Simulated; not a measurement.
# S2Th, r2SCAN: a self-consistent calculation at fixed positions

Program: an electronic-structure code (development build), plane waves with its own PAW datasets. The cell is a crystal's, with a point defect. It was generated, and needn't be a real material.

## Input

Lengths are in Å, energies in eV and positions fractional. Keys for the starting density, mixing and convergence are left out.

```yaml
crystal:
  lattice:
    - [-2.845751, 0.013994, 2.80155]
    - [2.855181, -0.002488, 2.81098]
    - [-0.016482, 5.636486, 0.011506]
  atoms:
    - { symbol: S, position: [0.011119, 0.996387, 0.999247] }
    - { symbol: S, position: [0.487817, 0.497926, 0.502978] }
    - { symbol: Th, position: [0.491845, 0.493286, 0.978237] }
kpoints:
  mp_grid: { grid: [5, 5, 3], shift: [0.0, 0.0, 0.0] }
magnetization:
  spin_polarized: false
scf:
  occupations: { method: tetrahedron }
  lower_state_search: "off"
hamiltonian:
  pseudopotentials: { kind: paw }
  xc: r2scan
basis:
  ecutwfc: 500
```

## Result

- Free energy: -15061.3068 eV per cell, -5020.4356 eV per atom (its zero depends on the PAW datasets)
- Valence electrons: 24
- k-points at the start of the run: 38
- Spin: not polarised

Electrons near each atom are the smooth valence density's integral over a sphere (radii in Å: S 1.32, Th 1.40). The spheres may overlap, only waves up to 11 Å⁻¹ are summed, and the values aren't ionic charges.

| Atom | Electrons |
|---|---|
| S 1 | 5.49 |
| S 2 | 5.26 |
| Th 3 | 8.48 |

Long-wave Fourier components of the smooth valence density, as its integral over the cell times exp(-iG·r), in electrons:

| h k l | d, Å | Re | Im |
|---|---|---|---|
| 0 0 1 | 5.636 | 7.83 | 1.27 |
| 0 1 0 | 4.006 | -5.93 | -0.22 |
| 1 0 0 | 3.993 | -5.91 | -0.90 |
| 1 0 1 | 3.269 | 1.69 | -0.93 |
| 0 1 -1 | 3.267 | 1.63 | 0.61 |
| 0 1 1 | 3.264 | 1.69 | -0.77 |
| 1 0 -1 | 3.247 | 1.59 | 0.45 |
| 1 -1 0 | 2.850 | 8.39 | -0.05 |
| 0 0 2 | 2.818 | 7.97 | 0.79 |
| 1 1 0 | 2.806 | 8.09 | 0.40 |
| 1 -1 1 | 2.550 | 2.70 | 0.17 |
| 1 -1 -1 | 2.538 | 2.68 | -0.72 |
| 1 1 1 | 2.516 | 2.56 | 0.41 |
| 1 1 -1 | 2.508 | 2.61 | -0.45 |

This state isn't known to be the ground state.
